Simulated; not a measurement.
# Ni2Zn2, PBE0: a self-consistent calculation at fixed positions

Program: an electronic-structure code (development build), plane waves with its own PAW datasets. The cell is strained, with displaced atoms. It was generated, and needn't be a real material.

## Input

Lengths are in Å, energies in eV and positions fractional. Keys for the starting density, mixing and convergence are left out.

```yaml
crystal:
  lattice:
    - [2.892045, 0.076036, -2.880615]
    - [0.032055, 2.876577, -0.043981]
    - [3.012135, -0.011926, 3.000705]
  atoms:
    - { symbol: Ni, position: [0.006534, 0.093117, 0.981857] }
    - { symbol: Ni, position: [0.547624, 0.99699, 0.569503] }
    - { symbol: Zn, position: [0.028073, 0.474292, 0.474022] }
    - { symbol: Zn, position: [0.432529, 0.485866, 0.997249] }
kpoints:
  mp_grid: { grid: [3, 5, 3], shift: [0, 0, 0] }
magnetization:
  spin_polarized: false
scf:
  occupations: { method: gaussian, width: 0.1547 }
hamiltonian:
  pseudopotentials: { kind: paw }
  xc: pbe0
basis:
  ecutwfc: 420
```

## Result

The hybrid ran on the mesh above. Its free energy and density were then corrected to a 5×6×4 mesh, by adding the change that a PBE run showed between the two meshes.

- Free energy: -18313.5768 eV per cell, -4578.3942 eV per atom (its zero depends on the PAW datasets)
- Valence electrons: 60
- k-points at the start of the run: 23
- Spin: not polarised

Electrons near each atom are the smooth valence density's integral over a sphere (radii in Å: Ni 1.38, Zn 1.40). The spheres may overlap, only waves up to 11 Å⁻¹ are summed, and the values aren't ionic charges.

| Atom | Electrons |
|---|---|
| Ni 1 | 17.95 |
| Ni 2 | 17.75 |
| Zn 3 | 11.55 |
| Zn 4 | 11.76 |

Long-wave Fourier components of the smooth valence density, as its integral over the cell times exp(-iG·r), in electrons:

| h k l | d, Å | Re | Im |
|---|---|---|---|
| 0 0 1 | 4.252 | 1.50 | 6.95 |
| 1 0 0 | 4.080 | 1.39 | -1.81 |
| 1 0 1 | 2.950 | 7.67 | -11.7 |
| 1 0 -1 | 2.938 | 11.3 | -0.77 |
| 0 1 0 | 2.875 | 8.21 | -9.26 |
| 1 1 0 | 2.393 | -2.80 | -0.04 |
| 0 1 -1 | 2.388 | -1.58 | -13.6 |
| 0 1 1 | 2.375 | -0.62 | 0.98 |
| 1 -1 0 | 2.310 | -1.10 | 14.5 |
| 0 0 2 | 2.126 | 30.9 | -3.60 |
| 1 1 -1 | 2.087 | 31.1 | -3.68 |
| 1 1 1 | 2.083 | 29.9 | -8.18 |
| 2 0 0 | 2.040 | 29.9 | -4.30 |
| 1 -1 1 | 2.036 | 28.7 | 0.32 |

This state isn't known to be the ground state.
